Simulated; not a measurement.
# Ca2Al2N10, a composed functional: a self-consistent calculation at fixed positions

Program: an electronic-structure code (development build), plane waves with its own PAW datasets. The cell is a known structure type with other elements put in, at an estimated volume. It was generated, and needn't be a real material.

## Input

Lengths are in Å, energies in eV and positions fractional. Keys for the starting density, mixing and convergence are left out.

```yaml
crystal:
  lattice:
    - [4.159955, 3.01635, 0.0]
    - [4.159955, -3.01635, 0.0]
    - [2.970481, 0.0, -6.358629]
  atoms:
    - { symbol: Ca, position: [0.5424, 0.4576, 0.75] }
    - { symbol: Ca, position: [0.4576, 0.5424, 0.25] }
    - { symbol: Al, position: [0.0, 0.0, 0.0] }
    - { symbol: Al, position: [0.0, 0.0, 0.5] }
    - { symbol: "N", position: [0.9422, 0.0578, 0.75] }
    - { symbol: "N", position: [0.0578, 0.9422, 0.25] }
    - { symbol: "N", position: [0.7283, 0.2945, 0.0263] }
    - { symbol: "N", position: [0.7055, 0.2717, 0.4737] }
    - { symbol: "N", position: [0.2717, 0.7055, 0.9737] }
    - { symbol: "N", position: [0.2945, 0.7283, 0.5263] }
    - { symbol: "N", position: [0.7611, 0.7967, 0.113] }
    - { symbol: "N", position: [0.2033, 0.2389, 0.387] }
    - { symbol: "N", position: [0.2389, 0.2033, 0.887] }
    - { symbol: "N", position: [0.7967, 0.7611, 0.613] }
kpoints:
  mp_grid: { grid: [4, 4, 3], shift: [0.5, 0.5, 0.5] }
magnetization:
  spin_polarized: false
scf:
  occupations: { method: fermi_dirac }
  lower_state_search: "off"
hamiltonian:
  pseudopotentials: { kind: paw }
  xc: { exchange: r2scan, correlation: pbesol }
basis:
  ecutwfc: 500
```

## Result

- Free energy: -8561.5401 eV per cell, -611.5386 eV per atom (its zero depends on the PAW datasets)
- Energy extrapolated to zero smearing: -8561.3661 eV per cell
- Valence electrons: 76
- k-points at the start of the run: 16
- Spin: not polarised

Electrons near each atom are the smooth valence density's integral over a sphere (radii in Å: Ca 1.40, Al 1.40, N 1.02). The spheres may overlap, only waves up to 11 Å⁻¹ are summed, and the values aren't ionic charges.

| Atom | Electrons |
|---|---|
| Ca 1 | 9.28 |
| Ca 2 | 9.28 |
| Al 3 | 6.60 |
| Al 4 | 6.60 |
| N 5 | 4.66 |
| N 6 | 4.66 |
| N 7 | 4.62 |
| N 8 | 4.62 |
| N 9 | 4.62 |
| N 10 | 4.62 |
| N 11 | 4.58 |
| N 12 | 4.58 |
| N 13 | 4.58 |
| N 14 | 4.58 |

Long-wave Fourier components of the smooth valence density, as its integral over the cell times exp(-iG·r), in electrons:

| h k l | d, Å | Re | Im |
|---|---|---|---|
| 0 1 0 | 4.710 | -4.18 | 0.00 |
| 1 0 0 | 4.710 | -4.18 | 0.00 |
| 0 1 1 | 4.379 | 4.10 | 0.00 |
| 1 0 1 | 4.379 | -4.10 | 0.00 |
| 1 1 0 | 3.769 | 24.5 | 0.00 |
| 0 1 -1 | 3.381 | -3.15 | 0.00 |
| 1 0 -1 | 3.381 | 3.15 | 0.00 |
| 1 1 2 | 3.183 | -2.07 | 0.00 |
| 0 0 2 | 3.179 | -2.14 | 0.00 |
| 0 1 2 | 3.033 | 17.0 | 0.00 |
| 1 0 2 | 3.033 | 17.0 | 0.00 |
| 1 -1 0 | 3.016 | 17.1 | 0.00 |
| 1 -1 -1 | 2.725 | -2.34 | 0.00 |
| 1 -1 1 | 2.725 | 2.34 | 0.00 |

This state isn't known to be the ground state.
